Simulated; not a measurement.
# Ge4Ni2Tb2, PBE: a self-consistent calculation at fixed positions

Program: an electronic-structure code (development build), plane waves with its own PAW datasets. The cell is strained, with displaced atoms. It was generated, and needn't be a real material.

## Input

Lengths are in Å, energies in eV and positions fractional. Keys for the starting density, mixing and convergence are left out.

```yaml
crystal:
  lattice:
    - [4.034363, 0.019859, -0.005806]
    - [1.977639, -8.067669, 0.00708]
    - [0.005697, 0.00492, -3.955282]
  atoms:
    - { symbol: Ge, position: [0.472851, 0.087038, 0.764035] }
    - { symbol: Ge, position: [0.571871, 0.902091, 0.235675] }
    - { symbol: Ge, position: [0.735574, 0.499936, 0.751241] }
    - { symbol: Ge, position: [0.249298, 0.495004, 0.276461] }
    - { symbol: Ni, position: [0.344159, 0.361419, 0.744405] }
    - { symbol: Ni, position: [0.698443, 0.640604, 0.267032] }
    - { symbol: Tb, position: [0.101504, 0.797514, 0.75243] }
    - { symbol: Tb, position: [0.898233, 0.205407, 0.232243] }
kpoints:
  mp_grid: { grid: [5, 3, 5], shift: [0.0, 0.0, 0.0] }
magnetization:
  spin_polarized: false
scf:
  occupations: { method: fermi_dirac }
  lower_state_search: "off"
hamiltonian:
  pseudopotentials: { kind: paw }
  xc: pbe
basis:
  ecutwfc: 420
```

## Result

- Free energy: -48741.0108 eV per cell, -6092.6263 eV per atom (its zero depends on the PAW datasets)
- Energy extrapolated to zero smearing: -48740.2040 eV per cell
- Valence electrons: 130
- k-points at the start of the run: 38
- Spin: not polarised

Electrons near each atom are the smooth valence density's integral over a sphere (radii in Å: Ge 1.40, Ni 1.38, Tb 1.40). The spheres may overlap, only waves up to 11 Å⁻¹ are summed, and the values aren't ionic charges.

| Atom | Electrons |
|---|---|
| Ge 1 | 13.35 |
| Ge 2 | 13.46 |
| Ge 3 | 13.50 |
| Ge 4 | 13.49 |
| Ni 5 | 18.44 |
| Ni 6 | 18.39 |
| Tb 7 | 16.97 |
| Tb 8 | 16.97 |

Long-wave Fourier components of the smooth valence density, as its integral over the cell times exp(-iG·r), in electrons:

| h k l | d, Å | Re | Im |
|---|---|---|---|
| 0 1 0 | 8.077 | -16.4 | 0.38 |
| 0 2 0 | 4.039 | 1.92 | 1.83 |
| 0 0 1 | 3.955 | -0.16 | 0.33 |
| 1 0 0 | 3.923 | -12.8 | 4.74 |
| 1 1 0 | 3.905 | -10.6 | 3.86 |
| 0 1 -1 | 3.556 | -3.74 | -2.23 |
| 0 1 1 | 3.549 | 13.8 | -1.60 |
| 1 -1 0 | 3.244 | 7.60 | -1.35 |
| 1 2 0 | 3.213 | 4.95 | -2.91 |
| 0 2 -1 | 2.829 | 18.7 | -1.49 |
| 0 2 1 | 2.822 | -22.0 | 2.15 |
| 1 0 1 | 2.790 | 23.7 | -3.27 |
| 1 1 1 | 2.782 | -22.8 | 3.85 |
| 1 0 -1 | 2.781 | -23.2 | 6.32 |

This state isn't known to be the ground state.
